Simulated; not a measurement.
# Ge4O8, a composed functional: a self-consistent calculation at fixed positions

Program: an electronic-structure code (development build), plane waves with its own PAW datasets. The cell is strained, with displaced atoms. It was generated, and needn't be a real material.

## Input

Lengths are in Å, energies in eV and positions fractional. Keys for the starting density, mixing and convergence are left out.

```yaml
crystal:
  lattice:
    - [4.38349, -0.010125, -0.041988]
    - [-0.037449, 4.405547, 2.952689]
    - [-0.017198, -4.32253, 2.825115]
  atoms:
    - { symbol: Ge, position: [0.992988, 0.999363, 0.995415] }
    - { symbol: Ge, position: [0.99604, 0.50886, 0.498005] }
    - { symbol: Ge, position: [0.494042, 0.495918, 0.991616] }
    - { symbol: Ge, position: [0.5085, 0.005923, 0.510485] }
    - { symbol: O, position: [0.310061, 0.649421, 0.346005] }
    - { symbol: O, position: [0.312332, 0.150226, 0.850929] }
    - { symbol: O, position: [0.19614, 0.16566, 0.352084] }
    - { symbol: O, position: [0.204918, 0.641829, 0.837035] }
    - { symbol: O, position: [0.689968, 0.848234, 0.150423] }
    - { symbol: O, position: [0.697728, 0.335195, 0.645314] }
    - { symbol: O, position: [0.814537, 0.351497, 0.154128] }
    - { symbol: O, position: [0.800346, 0.840329, 0.652431] }
kpoints:
  mp_grid: { grid: [4, 4, 4], shift: [0.0, 0.0, 0.5] }
magnetization:
  spin_polarized: false
scf:
  occupations: { method: gaussian, width: 0.0199 }
  lower_state_search: "off"
hamiltonian:
  pseudopotentials: { kind: paw }
  xc: { exchange: slater, correlation: none }
basis:
  ecutwfc: 420
```

## Result

- Free energy: -20868.3148 eV per cell, -1739.0262 eV per atom (its zero depends on the PAW datasets)
- Energy extrapolated to zero smearing: -20868.3148 eV per cell
- Valence electrons: 104
- k-points at the start of the run: 32
- Spin: not polarised

Electrons near each atom are the smooth valence density's integral over a sphere (radii in Å: Ge 1.40, O 0.95). The spheres may overlap, only waves up to 11 Å⁻¹ are summed, and the values aren't ionic charges.

| Atom | Electrons |
|---|---|
| Ge 1 | 14.42 |
| Ge 2 | 14.81 |
| Ge 3 | 14.61 |
| Ge 4 | 14.67 |
| O 5 | 5.78 |
| O 6 | 5.81 |
| O 7 | 5.75 |
| O 8 | 5.80 |
| O 9 | 5.77 |
| O 10 | 5.82 |
| O 11 | 5.79 |
| O 12 | 5.82 |

Long-wave Fourier components of the smooth valence density, as the integral over the cell of the density times exp(-iG·r), in electrons:

| h k l | d, Å | Re | Im |
|---|---|---|---|
| 0 1 0 | 4.881 | -0.63 | -0.57 |
| 0 0 1 | 4.753 | -0.48 | 1.54 |
| 1 0 0 | 4.383 | -0.65 | 0.83 |
| 0 1 -1 | 4.363 | 0.54 | -1.16 |
| 1 -1 0 | 3.291 | -0.26 | 1.22 |
| 1 0 -1 | 3.244 | -0.33 | 0.54 |
| 1 1 0 | 3.232 | -0.93 | 2.36 |
| 1 0 1 | 3.201 | -0.13 | -2.03 |
| 1 -1 1 | 3.099 | 42.5 | 1.08 |
| 1 1 -1 | 3.086 | 42.5 | -0.91 |
| 0 1 1 | 2.888 | 0.10 | 0.67 |
| 0 2 -1 | 2.628 | 0.53 | 1.12 |
| 0 1 -2 | 2.568 | 0.09 | 1.28 |
| 0 2 0 | 2.441 | 22.8 | -1.31 |

This state isn't known to be the ground state.
